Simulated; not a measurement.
# Lu2Pd2, r2SCAN: a self-consistent calculation at fixed positions

Program: an electronic-structure code (development build), plane waves with its own PAW datasets. The cell is strained, with displaced atoms. It was generated, and needn't be a real material.

## Input

Lengths are in Å, energies in eV and positions fractional. Keys for the starting density, mixing and convergence are left out.

```yaml
crystal:
  lattice:
    - [6.951103, -0.0243, -0.006745]
    - [-0.01215, 3.415973, 0.002732]
    - [-0.003372, 0.002732, 3.403338]
  atoms:
    - { symbol: Lu, position: [0.009176, 0.014523, 0.020475] }
    - { symbol: Lu, position: [0.492644, 0.981629, 0.002612] }
    - { symbol: Pd, position: [0.248381, 0.500736, 0.49042] }
    - { symbol: Pd, position: [0.745098, 0.482062, 0.499445] }
kpoints:
  mp_grid: { grid: [3, 5, 5], shift: [0.5, 0.0, 0.5] }
magnetization:
  spin_polarized: false
scf:
  occupations: { method: fermi_dirac }
  lower_state_search: "off"
hamiltonian:
  pseudopotentials: { kind: paw }
  xc: r2scan
basis:
  ecutwfc: 500
```

## Result

- Free energy: -43462.6235 eV per cell, -10865.6559 eV per atom (its zero depends on the PAW datasets)
- Energy extrapolated to zero smearing: -43462.5791 eV per cell
- Valence electrons: 86
- k-points at the start of the run: 38
- Spin: not polarised

Electrons near each atom are the smooth valence density's integral over a sphere (radii in Å: Lu 1.40, Pd 1.40). The spheres may overlap, only waves up to 11 Å⁻¹ are summed, and the values aren't ionic charges.

| Atom | Electrons |
|---|---|
| Lu 1 | 22.89 |
| Lu 2 | 22.90 |
| Pd 3 | 17.41 |
| Pd 4 | 17.33 |

Long-wave Fourier components of the smooth valence density, as its integral over the cell times exp(-iG·r), in electrons:

| h k l | d, Å | Re | Im |
|---|---|---|---|
| 1 0 0 | 6.951 | -0.36 | -2.39 |
| 2 0 0 | 3.475 | 11.0 | -1.50 |
| 0 1 0 | 3.416 | 10.9 | -0.95 |
| 0 0 1 | 3.403 | 11.0 | -3.49 |
| 1 -1 0 | 3.074 | -1.13 | 1.80 |
| 1 0 -1 | 3.059 | 0.91 | 0.13 |
| 1 1 0 | 3.057 | 1.67 | -5.25 |
| 1 0 1 | 3.054 | -0.73 | -3.74 |
| 2 -1 0 | 2.445 | 49.1 | -0.95 |
| 2 0 -1 | 2.434 | 48.8 | 1.99 |
| 2 0 1 | 2.429 | 48.3 | -1.08 |
| 2 1 0 | 2.428 | 48.0 | 1.82 |
| 0 1 1 | 2.413 | 48.1 | -0.14 |
| 0 1 -1 | 2.409 | 48.3 | 2.92 |

This state isn't known to be the ground state.
